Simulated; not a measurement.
# Hg2Bi4Se8, a composed functional: a self-consistent calculation at fixed positions

Program: an electronic-structure code (development build), plane waves with its own PAW datasets. The cell is a known structure type with other elements put in, at an estimated volume. It was generated, and needn't be a real material.

## Input

Lengths are in Å, energies in eV and positions fractional. Keys for the starting density, mixing and convergence are left out.

```yaml
crystal:
  lattice:
    - [0.0, 4.273248, 0.0]
    - [7.457133, -2.136624, 0.0]
    - [-0.483066, 2.136624, -12.968517]
  atoms:
    - { symbol: Hg, position: [0.0, 0.0, 0.0] }
    - { symbol: Hg, position: [0.0, 0.5, 0.5] }
    - { symbol: Bi, position: [0.226, 0.0841, 0.6321] }
    - { symbol: Bi, position: [0.774, 0.9159, 0.3679] }
    - { symbol: Bi, position: [0.3499, 0.5619, 0.8621] }
    - { symbol: Bi, position: [0.6501, 0.4381, 0.1379] }
    - { symbol: Se, position: [0.6859, 0.307, 0.9352] }
    - { symbol: Se, position: [0.3141, 0.693, 0.0648] }
    - { symbol: Se, position: [0.9991, 0.8281, 0.8299] }
    - { symbol: Se, position: [0.0009, 0.1719, 0.1701] }
    - { symbol: Se, position: [0.6244, 0.8208, 0.572] }
    - { symbol: Se, position: [0.3756, 0.1792, 0.428] }
    - { symbol: Se, position: [0.8432, 0.3621, 0.6757] }
    - { symbol: Se, position: [0.1568, 0.6379, 0.3243] }
kpoints:
  mp_grid: { grid: [5, 3, 2], shift: [0.5, 0.5, 0.5] }
magnetization:
  spin_polarized: false
scf:
  occupations: { method: methfessel_paxton, width: 0.232 }
  lower_state_search: "off"
hamiltonian:
  pseudopotentials: { kind: paw }
  xc: { exchange: rpw86, correlation: lyp }
basis:
  ecutwfc: 420
```

## Result

- Free energy: -121649.9973 eV per cell, -8689.2855 eV per atom (its zero depends on the PAW datasets)
- Energy extrapolated to zero smearing: -121649.9973 eV per cell
- Valence electrons: 228
- k-points at the start of the run: 15
- Spin: not polarised

Electrons near each atom are the smooth valence density's integral over a sphere (radii in Å: Hg 1.40, Bi 1.40, Se 1.40). The spheres may overlap, only waves up to 11 Å⁻¹ are summed, and the values aren't ionic charges.

| Atom | Electrons |
|---|---|
| Hg 1 | 18.58 |
| Hg 2 | 18.57 |
| Bi 3 | 12.65 |
| Bi 4 | 12.65 |
| Bi 5 | 12.64 |
| Bi 6 | 12.64 |
| Se 7 | 14.97 |
| Se 8 | 14.97 |
| Se 9 | 15.00 |
| Se 10 | 15.00 |
| Se 11 | 14.97 |
| Se 12 | 14.97 |
| Se 13 | 14.98 |
| Se 14 | 14.98 |

Long-wave Fourier components of the smooth valence density, as its integral over the cell times exp(-iG·r), in electrons:

| h k l | d, Å | Re | Im |
|---|---|---|---|
| 0 0 1 | 12.969 | 0.78 | 0.00 |
| 0 1 0 | 7.452 | -4.50 | 0.00 |
| 0 1 -1 | 6.568 | 1.46 | 0.00 |
| 0 0 2 | 6.484 | 34.4 | 0.00 |
| 0 1 1 | 6.360 | -1.09 | 0.00 |
| 0 1 -2 | 4.984 | 24.9 | 0.00 |
| 0 1 2 | 4.804 | -12.7 | 0.00 |
| 0 0 3 | 4.323 | 1.85 | 0.00 |
| 1 0 0 | 4.064 | 33.0 | 0.00 |
| 1 -1 1 | 4.064 | 33.0 | 0.00 |
| 1 0 1 | 4.051 | -5.79 | 0.00 |
| 1 -1 0 | 4.051 | -5.79 | 0.00 |
| 0 1 -3 | 3.801 | 24.7 | 0.00 |
| 0 2 0 | 3.726 | 0.25 | 0.00 |

This state isn't known to be the ground state.
